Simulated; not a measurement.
# NH3, a composed functional: a self-consistent calculation at fixed positions

Program: an electronic-structure code (development build), plane waves with its own PAW datasets. The system is an isolated atom, molecule or cluster in a periodic box.

## Input

Lengths are in Å, energies in eV and positions fractional. Keys for the starting density, mixing and convergence are left out.

```yaml
crystal:
  lattice:
    - [9.867765, 0.0, 0.0]
    - [0.0, 10.196962, 0.0]
    - [0.0, 0.0, 9.49821]
  atoms:
    - { symbol: "N", position: [0.536483602, 0.503468235, 0.475287926] }
    - { symbol: H, position: [0.556216868, 0.42538147, 0.543324628] }
    - { symbol: H, position: [0.439572552, 0.514156756, 0.456675372] }
    - { symbol: H, position: [0.560427448, 0.57461853, 0.524728132] }
kpoints:
  mp_grid: { grid: [1, 1, 1], shift: [0.0, 0.0, 0.0] }
magnetization:
  spin_polarized: true
scf:
  occupations: { method: fermi_dirac }
hamiltonian:
  pseudopotentials: { kind: paw }
  xc: { exchange: { slater: 0.49, rpw86: 0.51 }, correlation: lyp }
total_charge: 1
basis:
  ecutwfc: 420
```

## Result

- Free energy: -416.4724 eV per cell, -104.1181 eV per atom (its zero depends on the PAW datasets)
- Energy extrapolated to zero smearing: -416.4724 eV per cell
- Valence electrons: 7
- k-points at the start of the run: 1
- Spin: collinear
- Total spin moment of the cell: about 1.0 μB

Electrons near each atom are the smooth valence density's integral over a sphere (radii in Å: N 1.02, H 0.66). The spheres may overlap, only waves up to 11 Å⁻¹ are summed, and the values aren't ionic charges. The spin moments are the program's own, from other spheres that don't overlap.

| Atom | Electrons | Spin moment, μB |
|---|---|---|
| N 1 | 5.26 | 0.19 |
| H 2 | 0.85 | 0.00 |
| H 3 | 0.99 | 0.00 |
| H 4 | 1.19 | 0.00 |

Long-wave Fourier components of the smooth valence density, as its integral over the cell times exp(-iG·r), in electrons:

| h k l | d, Å | Re | Im |
|---|---|---|---|
| 0 1 0 | 10.197 | -6.63 | 0.17 |
| 1 0 0 | 9.868 | -6.51 | 1.30 |
| 0 0 1 | 9.498 | -6.64 | -0.62 |
| 1 1 0 | 7.091 | 6.16 | -1.37 |
| 1 -1 0 | 7.091 | 6.19 | -1.06 |
| 0 1 1 | 6.950 | 6.35 | 0.45 |
| 0 1 -1 | 6.950 | 6.24 | -0.78 |
| 1 0 1 | 6.843 | 6.18 | -0.66 |
| 1 0 -1 | 6.843 | 6.19 | -1.83 |
| 1 1 1 | 5.682 | -5.90 | 0.74 |
| 1 1 -1 | 5.682 | -5.79 | 1.89 |
| 1 -1 1 | 5.682 | -5.84 | 0.42 |
| 1 -1 -1 | 5.682 | -5.93 | 1.60 |
| 0 2 0 | 5.098 | 5.66 | -0.31 |

This state isn't known to be the ground state.
